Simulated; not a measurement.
# O4CaGeLi2, r2SCAN: a self-consistent calculation at fixed positions

Program: an electronic-structure code (development build), plane waves with its own PAW datasets. The cell matches entry 1529969 of the Crystallography Open Database, at 0.977 times its volume per atom.

## Input

Lengths are in Å, energies in eV and positions fractional. Keys for the starting density, mixing and convergence are left out.

```yaml
crystal:
  lattice:
    - [-2.550759, 2.550759, 3.272176]
    - [2.550759, -2.550759, 3.272176]
    - [2.550759, 2.550759, -3.272176]
  atoms:
    - { symbol: O, position: [0.348, 0.348, 0.398] }
    - { symbol: O, position: [0.652, 0.05, 0.0] }
    - { symbol: O, position: [0.95, 0.95, 0.602] }
    - { symbol: O, position: [0.05, 0.652, 0.0] }
    - { symbol: Ca, position: [0.5, 0.5, 0.0] }
    - { symbol: Ge, position: [0.0, 0.0, 0.0] }
    - { symbol: Li, position: [0.75, 0.25, 0.5] }
    - { symbol: Li, position: [0.25, 0.75, 0.5] }
kpoints:
  mp_grid: { grid: [5, 5, 5], shift: [0.5, 0.5, 0.5] }
magnetization:
  spin_polarized: false
scf:
  occupations: { method: fermi_dirac, width: 0.0194 }
  lower_state_search: "off"
hamiltonian:
  pseudopotentials: { kind: paw }
  xc: r2scan
basis:
  ecutwfc: 500
```

## Result

- Free energy: -8818.3347 eV per cell, -1102.2918 eV per atom (its zero depends on the PAW datasets)
- Energy extrapolated to zero smearing: -8818.3347 eV per cell
- Valence electrons: 54
- k-points at the start of the run: 18
- Spin: not polarised

Electrons near each atom are the smooth valence density's integral over a sphere (radii in Å: O 0.95, Ca 1.40, Ge 1.40, Li 1.40). The spheres may overlap, only waves up to 11 Å⁻¹ are summed, and the values aren't ionic charges.

| Atom | Electrons |
|---|---|
| O 1 | 5.82 |
| O 2 | 5.82 |
| O 3 | 5.82 |
| O 4 | 5.82 |
| Ca 5 | 8.50 |
| Ge 6 | 15.35 |
| Li 7 | 3.81 |
| Li 8 | 3.81 |

Long-wave Fourier components of the smooth valence density, as its integral over the cell times exp(-iG·r), in electrons:

| h k l | d, Å | Re | Im |
|---|---|---|---|
| 0 1 0 | 4.024 | 7.89 | 0.00 |
| 0 1 -1 | 4.024 | 7.89 | 0.00 |
| 1 0 0 | 4.024 | 7.89 | 0.00 |
| 1 0 -1 | 4.024 | 7.89 | 0.00 |
| 0 0 1 | 3.607 | 14.7 | 0.00 |
| 1 -1 0 | 3.607 | 14.7 | 0.00 |
| 1 1 -1 | 3.272 | 6.21 | 0.00 |
| 1 -1 1 | 2.551 | 3.96 | 0.00 |
| 1 -1 -1 | 2.551 | 3.96 | 0.00 |
| 1 1 0 | 2.424 | 16.0 | 13.4 |
| 0 2 -1 | 2.424 | 16.0 | -13.4 |
| 1 1 -2 | 2.424 | 16.0 | 13.4 |
| 2 0 -1 | 2.424 | 16.0 | -13.4 |
| 0 1 -2 | 2.154 | 1.73 | 6.22 |

This state isn't known to be the ground state.
